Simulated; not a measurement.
# Ga2O6La2, r2SCAN: a self-consistent calculation at fixed positions

Program: an electronic-structure code (development build), plane waves with its own PAW datasets. The cell is strained, with displaced atoms. It was generated, and needn't be a real material.

## Input

Lengths are in Å, energies in eV and positions fractional. Keys for the starting density, mixing and convergence are left out.

```yaml
crystal:
  lattice:
    - [2.840132, 1.610255, 4.597873]
    - [-2.86115, 1.580412, 4.621547]
    - [-0.036353, -3.31722, 4.654938]
  atoms:
    - { symbol: Ga, position: [0.026047, 0.001593, 0.948192] }
    - { symbol: Ga, position: [0.525313, 0.494272, 0.476144] }
    - { symbol: O, position: [0.803393, 0.689351, 0.236864] }
    - { symbol: O, position: [0.250037, 0.822088, 0.705442] }
    - { symbol: O, position: [0.686182, 0.228557, 0.836904] }
    - { symbol: O, position: [0.208207, 0.289803, 0.776788] }
    - { symbol: O, position: [0.729833, 0.192366, 0.328421] }
    - { symbol: O, position: [0.304997, 0.754234, 0.205828] }
    - { symbol: La, position: [0.246872, 0.245455, 0.254864] }
    - { symbol: La, position: [0.776663, 0.732512, 0.736209] }
kpoints:
  mp_grid: { grid: [4, 4, 4], shift: [0.5, 0.5, 0.5] }
magnetization:
  spin_polarized: false
scf:
  occupations: { method: fermi_dirac, width: 0.0765 }
  lower_state_search: "off"
hamiltonian:
  pseudopotentials: { kind: paw }
  xc: r2scan
basis:
  ecutwfc: 500
```

## Result

- Free energy: -23533.8393 eV per cell, -2353.3839 eV per atom (its zero depends on the PAW datasets)
- Energy extrapolated to zero smearing: -23533.8393 eV per cell
- Valence electrons: 84
- k-points at the start of the run: 32
- Spin: not polarised

Electrons near each atom are the smooth valence density's integral over a sphere (radii in Å: Ga 1.40, O 0.95, La 1.40). The spheres may overlap, only waves up to 11 Å⁻¹ are summed, and the values aren't ionic charges.

| Atom | Electrons |
|---|---|
| Ga 1 | 13.10 |
| Ga 2 | 12.71 |
| O 3 | 5.73 |
| O 4 | 5.80 |
| O 5 | 5.72 |
| O 6 | 5.73 |
| O 7 | 5.71 |
| O 8 | 5.70 |
| La 9 | 8.07 |
| La 10 | 8.02 |

Long-wave Fourier components of the smooth valence density, as the integral over the cell of the density times exp(-iG·r), in electrons:

| h k l | d, Å | Re | Im |
|---|---|---|---|
| 0 0 1 | 4.657 | 0.38 | 1.53 |
| 1 0 0 | 4.641 | -0.22 | -0.41 |
| 0 1 0 | 4.624 | 1.30 | -0.94 |
| 1 1 1 | 4.624 | -1.15 | 1.25 |
| 0 1 1 | 4.062 | 17.0 | 4.94 |
| 1 0 1 | 4.011 | 18.3 | 1.96 |
| 1 1 0 | 3.974 | 16.7 | -2.32 |
| 1 1 2 | 2.858 | 15.8 | 8.68 |
| 1 0 -1 | 2.852 | 13.5 | -7.93 |
| 1 -1 0 | 2.850 | 14.7 | -5.50 |
| 1 2 1 | 2.830 | 17.6 | 3.10 |
| 0 1 -1 | 2.827 | 14.0 | -5.61 |
| 2 1 1 | 2.819 | 16.4 | -1.20 |
| 0 1 2 | 2.450 | 11.7 | 0.31 |

This state isn't known to be the ground state.
